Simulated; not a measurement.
# NaOCN, PBE: a self-consistent calculation at fixed positions

Program: an electronic-structure code (development build), plane waves with its own PAW datasets. The cell is strained, with displaced atoms. It was generated, and needn't be a real material.

## Input

Lengths are in Å, energies in eV and positions fractional. Keys for the starting density, mixing and convergence are left out.

```yaml
crystal:
  lattice:
    - [1.233589, -3.30871, -0.100568]
    - [0.078794, 1.791718, -3.073592]
    - [4.435421, 3.29391, -0.049981]
  atoms:
    - { symbol: Na, position: [0.505928, 0.506029, 0.508543] }
    - { symbol: O, position: [0.912839, 0.068683, 0.761027] }
    - { symbol: C, position: [0.012299, 0.015762, 0.976029] }
    - { symbol: "N", position: [0.092649, 0.93659, 0.235205] }
kpoints:
  mp_grid: { grid: [6, 6, 4], shift: [0.5, 0.5, 0.5] }
magnetization:
  spin_polarized: false
scf:
  occupations: { method: fermi_dirac }
  lower_state_search: "off"
hamiltonian:
  pseudopotentials: { kind: paw }
  xc: pbe
basis:
  ecutwfc: 420
```

## Result

- Free energy: -2688.8133 eV per cell, -672.2033 eV per atom (its zero depends on the PAW datasets)
- Energy extrapolated to zero smearing: -2688.8133 eV per cell
- Valence electrons: 24
- k-points at the start of the run: 72
- Spin: not polarised

Electrons near each atom are the smooth valence density's integral over a sphere (radii in Å: Na 1.40, O 0.95, C 1.06, N 1.02). The spheres may overlap, only waves up to 11 Å⁻¹ are summed, and the values aren't ionic charges.

| Atom | Electrons |
|---|---|
| Na 1 | 8.29 |
| O 2 | 6.17 |
| C 3 | 5.56 |
| N 4 | 5.01 |

Long-wave Fourier components of the smooth valence density, as its integral over the cell times exp(-iG·r), in electrons:

| h k l | d, Å | Re | Im |
|---|---|---|---|
| 0 0 1 | 5.157 | -3.96 | 1.63 |
| 1 0 0 | 3.133 | 2.30 | 0.51 |
| 0 1 0 | 3.107 | 2.81 | -0.50 |
| 0 1 1 | 2.991 | 12.5 | 0.39 |
| 1 -1 -1 | 2.948 | 2.22 | -1.22 |
| 1 0 -1 | 2.889 | 13.1 | -1.31 |
| 1 -1 0 | 2.811 | 12.6 | 0.91 |
| 0 0 2 | 2.579 | 0.95 | -0.30 |
| 1 0 1 | 2.507 | 4.63 | 0.51 |
| 0 1 -1 | 2.421 | 5.40 | -1.23 |
| 1 -1 -2 | 2.365 | 4.75 | -0.66 |
| 0 1 2 | 2.264 | -9.42 | 1.66 |
| 1 0 -2 | 2.167 | -8.70 | -1.42 |
| 1 -1 1 | 2.165 | -8.80 | 1.15 |

This state isn't known to be the ground state.
